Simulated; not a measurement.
# S8Nb4Sn4, r2SCAN: a self-consistent calculation at fixed positions

Program: an electronic-structure code (development build), plane waves with its own PAW datasets. The cell is a slab in vacuum. It was generated, and needn't be a real material.

## Input

Lengths are in Å, energies in eV and positions fractional. Keys for the starting density, mixing and convergence are left out.

```yaml
crystal:
  lattice:
    - [3.378166, 0.0, 0.0]
    - [0.016678, 17.652737, 0.0]
    - [0.0, 0.0, 22.04624334]
  atoms:
    - { symbol: S, position: [0.581278, 0.167951, 0.47656627] }
    - { symbol: S, position: [0.14133, 0.155555, 0.60403926] }
    - { symbol: S, position: [0.562637, 0.660959, 0.47416765] }
    - { symbol: S, position: [0.063338, 0.666001, 0.61444679] }
    - { symbol: S, position: [0.534292, 0.331138, 0.46555209] }
    - { symbol: S, position: [0.089582, 0.330576, 0.60213814] }
    - { symbol: S, position: [0.536968, 0.829902, 0.47010512] }
    - { symbol: S, position: [0.046232, 0.82884, 0.59282566] }
    - { symbol: Nb, position: [0.532214, 0.260905, 0.38555322] }
    - { symbol: Nb, position: [0.121476, 0.237909, 0.52080281] }
    - { symbol: Nb, position: [0.032065, 0.744146, 0.42609318] }
    - { symbol: Nb, position: [0.572304, 0.760105, 0.54966457] }
    - { symbol: Sn, position: [0.619058, 0.007348, 0.4718495] }
    - { symbol: Sn, position: [0.046009, 0.997354, 0.60575775] }
    - { symbol: Sn, position: [0.568518, 0.498914, 0.47230152] }
    - { symbol: Sn, position: [0.048063, 0.49781, 0.60412532] }
kpoints:
  mp_grid: { grid: [5, 1, 1], shift: [0.0, 0.5, 0.0] }
magnetization:
  spin_polarized: false
scf:
  occupations: { method: gaussian, width: 0.0714 }
  lower_state_search: "off"
hamiltonian:
  pseudopotentials: { kind: paw }
  xc: r2scan
efield:
  axis: 3
  dipole_correction: true
basis:
  ecutwfc: 500
```

## Result

- Free energy: -49655.8239 eV per cell, -3103.4890 eV per atom (its zero depends on the PAW datasets)
- Energy extrapolated to zero smearing: -49655.8135 eV per cell
- Valence electrons: 156
- k-points at the start of the run: 3
- Spin: not polarised

Electrons near each atom are the smooth valence density's integral over a sphere (radii in Å: S 1.32, Nb 1.40, Sn 1.40). The spheres may overlap, only waves up to 11 Å⁻¹ are summed, and the values aren't ionic charges.

| Atom | Electrons |
|---|---|
| S 1 | 5.66 |
| S 2 | 5.24 |
| S 3 | 5.52 |
| S 4 | 5.13 |
| S 5 | 5.62 |
| S 6 | 5.13 |
| S 7 | 5.74 |
| S 8 | 5.58 |
| Nb 9 | 11.31 |
| Nb 10 | 11.63 |
| Nb 11 | 11.35 |
| Nb 12 | 11.79 |
| Sn 13 | 12.01 |
| Sn 14 | 11.99 |
| Sn 15 | 12.01 |
| Sn 16 | 11.96 |

Long-wave Fourier components of the smooth valence density, as its integral over the cell times exp(-iG·r), in electrons:

| h k l | d, Å | Re | Im |
|---|---|---|---|
| 0 0 1 | 22.046 | -137 | 13.8 |
| 0 1 0 | 17.653 | 0.40 | -0.51 |
| 0 1 1 | 13.780 | -5.91 | 0.55 |
| 0 1 -1 | 13.780 | 4.48 | -1.92 |
| 0 0 2 | 11.023 | 89.6 | -18.9 |
| 0 1 2 | 9.350 | 8.13 | 0.88 |
| 0 1 -2 | 9.350 | -5.35 | 5.26 |
| 0 2 0 | 8.826 | -17.1 | -0.80 |
| 0 2 1 | 8.194 | 16.5 | 15.0 |
| 0 2 -1 | 8.194 | 14.3 | -13.5 |
| 0 0 3 | 7.349 | -35.1 | 11.7 |
| 0 2 2 | 6.890 | -12.2 | -20.7 |
| 0 2 -2 | 6.890 | -10.0 | 18.8 |
| 0 1 3 | 6.784 | -5.52 | -1.32 |

This state isn't known to be the ground state.
